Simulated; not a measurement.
# Ge2Ba2Gd2H2, revPBE +U with spin-orbit coupling: a self-consistent calculation at fixed positions

Program: an electronic-structure code (development build), plane waves with its own PAW datasets. The cell is a known structure type with other elements put in, at an estimated volume. It was generated, and needn't be a real material.

## Input

Lengths are in Å, energies in eV and positions fractional. Keys for the starting density, mixing and convergence are left out.

```yaml
crystal:
  lattice:
    - [2.278, 3.945611, 5.454818]
    - [-2.278, 3.945611, 0.0]
    - [2.278, 3.945611, -5.454818]
  atoms:
    - { symbol: Ge, position: [0.3885, 0.3334, 0.9448] }
    - { symbol: Ge, position: [0.8885, 0.3334, 0.4448] }
    - { symbol: Ba, position: [0.0, 0.0, 0.0] }
    - { symbol: Ba, position: [0.5, 0.0, 0.5] }
    - { symbol: Gd, position: [0.10495, 0.6666, 0.56175], spin: 7, spin_axis: [0.32052, 0.55516, -0.76751] }
    - { symbol: Gd, position: [0.60495, 0.6666, 0.06175], spin: -7, spin_axis: [0.32052, 0.55516, -0.76751] }
    - { symbol: H, position: [0.26985, 0.6666, 0.39685] }
    - { symbol: H, position: [0.76985, 0.6666, 0.89685] }
kpoints:
  mp_grid: { grid: [3, 5, 3], shift: [0.5, 0.0, 0.5] }
magnetization:
  noncollinear: true
  spin_orbit: true
scf:
  occupations: { method: fermi_dirac }
hamiltonian:
  pseudopotentials: { kind: paw_fr }
  xc: revpbe
  hubbard:
    projectors: all-electron-ortho-atomic
    sites: [{ species: Gd, l: f, u_eff: 2.59 }]
basis:
  ecutwfc: 420
```

## Result

- Free energy: -39254.9091 eV per cell, -4906.8636 eV per atom (its zero depends on the PAW datasets)
- Energy extrapolated to zero smearing: -39254.9031 eV per cell
- Valence electrons: 86
- k-points at the start of the run: 23
- Spin: spinor wavefunctions
- Total spin moment of the cell: about (0.0, 0.0, 0.0) μB

Electrons near each atom are the smooth valence density's integral over a sphere (radii in Å: Ge 1.40, Ba 1.40, Gd 1.40, H 0.66). The spheres may overlap, only waves up to 11 Å⁻¹ are summed, and the values aren't ionic charges. The spin moments are the program's own, under a smooth weight round each atom that overlaps its neighbours', so an atom can show some of a neighbour's spin and they needn't add up to the total.

| Atom | Electrons | Spin moment (x, y, z), μB |
|---|---|---|
| Ge 1 | 13.18 | 0.00, 0.00, 0.00 |
| Ge 2 | 13.18 | 0.00, 0.00, 0.00 |
| Ba 3 | 7.38 | 0.00, 0.00, 0.00 |
| Ba 4 | 7.38 | 0.00, 0.00, 0.00 |
| Gd 5 | 16.00 | 2.96, 6.03, 0.10 |
| Gd 6 | 16.00 | -2.96, -6.03, -0.10 |
| H 7 | 0.75 | 0.23, 0.47, 0.01 |
| H 8 | 0.75 | -0.23, -0.47, -0.01 |

Eigenvalues of the Hubbard occupation matrices (spin and orbital together):

- Gd 5 4f: 0.00 0.00 0.01 0.01 0.01 0.01 0.01 1.00 1.00 1.00 1.00 1.00 1.00 1.00
- Gd 6 4f: 0.00 0.00 0.01 0.01 0.01 0.01 0.01 1.00 1.00 1.00 1.00 1.00 1.00 1.00

Long-wave Fourier components of the smooth valence density, as its integral over the cell times exp(-iG·r), in electrons:

| h k l | d, Å | Re | Im |
|---|---|---|---|
| 1 0 -1 | 5.455 | -37.0 | 0.62 |
| 1 0 1 | 3.946 | -14.5 | 3.98 |
| 0 1 0 | 3.946 | -14.5 | 3.98 |
| 1 1 1 | 3.946 | -14.5 | -3.98 |
| 0 0 2 | 3.197 | 39.2 | -0.72 |
| 1 -1 -1 | 3.197 | 39.3 | 0.72 |
| 2 0 0 | 3.197 | 14.8 | -0.99 |
| 1 1 -1 | 3.197 | 14.9 | -0.99 |
| 0 1 2 | 3.197 | 14.8 | 0.99 |
| 2 1 0 | 3.197 | 39.2 | 0.72 |
| 2 0 -2 | 2.727 | 36.0 | 3.75 |
| 1 -1 1 | 2.278 | 36.3 | 0.00 |
| 2 1 2 | 2.278 | 36.3 | 0.00 |
| 1 2 1 | 2.278 | 36.3 | 0.00 |

This state isn't known to be the ground state.
